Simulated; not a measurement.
# Mn2Cr4S8, a composed functional: a self-consistent calculation at fixed positions

Program: an electronic-structure code (development build), plane waves with its own PAW datasets. The cell is a known structure type with other elements put in, at an estimated volume. It was generated, and needn't be a real material.

## Input

Lengths are in Å, energies in eV and positions fractional. Keys for the starting density, mixing and convergence are left out.

```yaml
crystal:
  lattice:
    - [0.0, 4.979125, 4.979125]
    - [4.979125, 0.0, 4.979125]
    - [4.979125, 4.979125, 0.0]
  atoms:
    - { symbol: Mn, position: [0.0, 0.0, 0.0] }
    - { symbol: Mn, position: [0.25, 0.25, 0.25] }
    - { symbol: Cr, position: [0.625, 0.625, 0.625] }
    - { symbol: Cr, position: [0.125, 0.625, 0.625] }
    - { symbol: Cr, position: [0.625, 0.625, 0.125] }
    - { symbol: Cr, position: [0.625, 0.125, 0.625] }
    - { symbol: S, position: [0.383, 0.383, 0.383] }
    - { symbol: S, position: [0.399, 0.867, 0.867] }
    - { symbol: S, position: [0.383, 0.383, 0.851] }
    - { symbol: S, position: [0.867, 0.399, 0.867] }
    - { symbol: S, position: [0.851, 0.383, 0.383] }
    - { symbol: S, position: [0.867, 0.867, 0.867] }
    - { symbol: S, position: [0.383, 0.851, 0.383] }
    - { symbol: S, position: [0.867, 0.867, 0.399] }
kpoints:
  mp_grid: { grid: [3, 3, 3], shift: [0.0, 0.0, 0.0] }
magnetization:
  spin_polarized: false
scf:
  occupations: { method: fermi_dirac }
  lower_state_search: "off"
hamiltonian:
  pseudopotentials: { kind: paw }
  xc: { exchange: { pbe: 0.8, rpw86: 0.2 }, correlation: vwn5 }
basis:
  ecutwfc: 420
```

## Result

- Free energy: -28871.6108 eV per cell, -2062.2579 eV per atom (its zero depends on the PAW datasets)
- Energy extrapolated to zero smearing: -28871.1587 eV per cell
- Valence electrons: 134
- k-points at the start of the run: 4
- Spin: not polarised

Electrons near each atom are the smooth valence density's integral over a sphere (radii in Å: Mn 1.40, Cr 1.40, S 1.32). The spheres may overlap, only waves up to 11 Å⁻¹ are summed, and the values aren't ionic charges.

| Atom | Electrons |
|---|---|
| Mn 1 | 14.61 |
| Mn 2 | 14.61 |
| Cr 3 | 13.45 |
| Cr 4 | 13.45 |
| Cr 5 | 13.45 |
| Cr 6 | 13.45 |
| S 7 | 5.50 |
| S 8 | 5.50 |
| S 9 | 5.50 |
| S 10 | 5.50 |
| S 11 | 5.50 |
| S 12 | 5.50 |
| S 13 | 5.50 |
| S 14 | 5.50 |

Long-wave Fourier components of the smooth valence density, as its integral over the cell times exp(-iG·r), in electrons:

| h k l | d, Å | Re | Im |
|---|---|---|---|
| 0 0 1 | 5.749 | -6.10 | 6.10 |
| 0 1 0 | 5.749 | -6.10 | 6.10 |
| 1 0 0 | 5.749 | -6.10 | 6.10 |
| 1 1 1 | 5.749 | -6.10 | -6.10 |
| 0 1 -1 | 3.521 | 22.8 | 0.00 |
| 1 0 -1 | 3.521 | 22.8 | 0.00 |
| 1 1 2 | 3.521 | 22.8 | 0.00 |
| 1 2 1 | 3.521 | 22.8 | 0.00 |
| 1 -1 0 | 3.521 | 22.8 | 0.00 |
| 2 1 1 | 3.521 | 22.8 | 0.00 |
| 0 1 2 | 3.002 | 23.4 | 23.4 |
| 0 2 1 | 3.002 | 23.4 | 23.4 |
| 1 0 2 | 3.002 | 23.4 | 23.4 |
| 1 1 -1 | 3.002 | 23.4 | -23.4 |

This state isn't known to be the ground state.
